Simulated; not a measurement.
# CSe, a composed functional: a self-consistent calculation at fixed positions

Program: an electronic-structure code (development build), plane waves with its own PAW datasets. The system is an isolated atom, molecule or cluster in a periodic box.

## Input

Lengths are in Å, energies in eV and positions fractional. Keys for the starting density, mixing and convergence are left out.

```yaml
crystal:
  lattice:
    - [10.274126, 0.0, 0.0]
    - [0.0, 10.56214, 0.0]
    - [0.0, 0.0, 12.214406]
  atoms:
    - { symbol: C, position: [0.52003008, 0.53876737, 0.581051399], spin: 0.5 }
    - { symbol: Se, position: [0.47996992, 0.46123263, 0.418948601], spin: 0.5 }
kpoints:
  mp_grid: { grid: [1, 1, 1], shift: [0, 0, 0] }
magnetization:
  spin_polarized: true
scf:
  occupations: { method: gaussian, width: 0.0103 }
hamiltonian:
  pseudopotentials: { kind: paw }
  xc:
    exchange: pbe
    correlation: pbe
    exx: [{ coeff: 0.35, omega: 0.656 }, { coeff: 0.073 }]
basis:
  ecutwfc: 420
total_charge: -1
```

## Result

- Free energy: -5718.6082 eV per cell, -2859.3041 eV per atom (its zero depends on the PAW datasets)
- Valence electrons: 21
- k-points at the start of the run: 1
- Spin: collinear
- Total spin moment of the cell: about 1.0 μB

Electrons near each atom are the smooth valence density's integral over a sphere (radii in Å: C 1.06, Se 1.40). The spheres may overlap, only waves up to 11 Å⁻¹ are summed, and the values aren't ionic charges. The spin moments are the program's own, from other spheres that don't overlap.

| Atom | Electrons | Spin moment, μB |
|---|---|---|
| C 1 | 3.07 | 0.72 |
| Se 2 | 14.82 | -0.05 |

Long-wave Fourier components of the smooth valence density, as its integral over the cell times exp(-iG·r), in electrons:

| h k l | d, Å | Re | Im |
|---|---|---|---|
| 0 0 1 | 12.214 | -17.6 | -5.79 |
| 0 1 0 | 10.562 | -19.3 | -2.82 |
| 1 0 0 | 10.274 | -19.8 | -1.47 |
| 0 1 1 | 7.989 | 14.0 | 7.85 |
| 0 1 -1 | 7.989 | 18.5 | -2.98 |
| 1 0 1 | 7.862 | 15.4 | 6.78 |
| 1 0 -1 | 7.862 | 17.8 | -4.25 |
| 1 1 0 | 7.365 | 17.6 | 4.06 |
| 1 -1 0 | 7.365 | 18.9 | -1.32 |
| 1 1 1 | 6.307 | -11.6 | -8.53 |
| 1 1 -1 | 6.307 | -18.1 | 1.52 |
| 1 -1 1 | 6.307 | -16.9 | -4.18 |
| 1 -1 -1 | 6.307 | -14.9 | 6.46 |
| 0 0 2 | 6.107 | 9.46 | 9.41 |

This state isn't known to be the ground state.
